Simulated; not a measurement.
# V4O10, a composed functional: a self-consistent calculation at fixed positions

Program: an electronic-structure code (development build), plane waves with its own PAW datasets. The cell is strained, with displaced atoms. It was generated, and needn't be a real material.

## Input

Lengths are in Å, energies in eV and positions fractional. Keys for the starting density, mixing and convergence are left out.

```yaml
crystal:
  lattice:
    - [11.48129002, 0.02373055, -0.03522385]
    - [0.00900996, 4.35343199, -0.00182475]
    - [-0.01089608, -0.0014867, 3.55680009]
  atoms:
    - { symbol: V, position: [0.14578439, 0.3893656, 0.98644815] }
    - { symbol: V, position: [0.3491245, 0.62034964, 0.49263323] }
    - { symbol: V, position: [0.85133806, 0.3816025, 0.99439715] }
    - { symbol: V, position: [0.64475971, 0.60303343, 0.49569965] }
    - { symbol: O, position: [0.14513643, 0.04176439, 0.01940332] }
    - { symbol: O, position: [0.35553158, 0.96465526, 0.53968548] }
    - { symbol: O, position: [0.85309111, 0.02837855, 0.03898861] }
    - { symbol: O, position: [0.64711984, 0.9796786, 0.52202446] }
    - { symbol: O, position: [0.32060643, 0.50736981, 0.01493487] }
    - { symbol: O, position: [0.18224647, 0.50214317, 0.51727928] }
    - { symbol: O, position: [0.68144531, 0.49002182, 0.02342103] }
    - { symbol: O, position: [0.8202921, 0.50943663, 0.49095162] }
    - { symbol: O, position: [0.00281832, 0.48763555, 0.00655863] }
    - { symbol: O, position: [0.50141717, 0.48971359, 0.49081858] }
kpoints:
  mp_grid: { grid: [2, 4, 5], shift: [0.5, 0.5, 0.5] }
magnetization:
  spin_polarized: false
scf:
  occupations: { method: fermi_dirac, width: 0.0296 }
  lower_state_search: "off"
hamiltonian:
  pseudopotentials: { kind: paw }
  xc: { exchange: { slater: 0.17, pbe: 0.83 }, correlation: lyp }
basis:
  ecutwfc: 420
```

## Result

- Free energy: -17255.7506 eV per cell, -1232.5536 eV per atom (its zero depends on the PAW datasets)
- Energy extrapolated to zero smearing: -17255.7506 eV per cell
- Valence electrons: 112
- k-points at the start of the run: 20
- Spin: not polarised

Electrons near each atom are the smooth valence density's integral over a sphere (radii in Å: V 1.40, O 0.95). The spheres may overlap, only waves up to 11 Å⁻¹ are summed, and the values aren't ionic charges.

| Atom | Electrons |
|---|---|
| V 1 | 14.95 |
| V 2 | 14.69 |
| V 3 | 14.42 |
| V 4 | 14.25 |
| O 5 | 5.81 |
| O 6 | 5.81 |
| O 7 | 5.74 |
| O 8 | 5.62 |
| O 9 | 5.76 |
| O 10 | 5.78 |
| O 11 | 5.76 |
| O 12 | 5.73 |
| O 13 | 5.78 |
| O 14 | 5.74 |

Long-wave Fourier components of the smooth valence density, as its integral over the cell times exp(-iG·r), in electrons:

| h k l | d, Å | Re | Im |
|---|---|---|---|
| 1 0 0 | 11.481 | 0.01 | -0.09 |
| 2 0 0 | 5.740 | -21.2 | -0.48 |
| 0 1 0 | 4.353 | -41.1 | -1.19 |
| 1 1 0 | 4.076 | 1.48 | -17.3 |
| 1 -1 0 | 4.065 | -1.42 | 17.6 |
| 3 0 0 | 3.827 | 0.06 | 0.07 |
| 0 0 1 | 3.557 | -0.04 | -0.91 |
| 2 1 0 | 3.476 | 3.69 | 0.39 |
| 2 -1 0 | 3.462 | 7.19 | 1.93 |
| 1 0 -1 | 3.403 | 31.9 | 0.44 |
| 1 0 1 | 3.392 | 35.9 | -0.48 |
| 2 0 -1 | 3.032 | -0.80 | -0.06 |
| 2 0 1 | 3.015 | 1.16 | -0.05 |
| 3 1 0 | 2.880 | -0.66 | 21.6 |

This state isn't known to be the ground state.
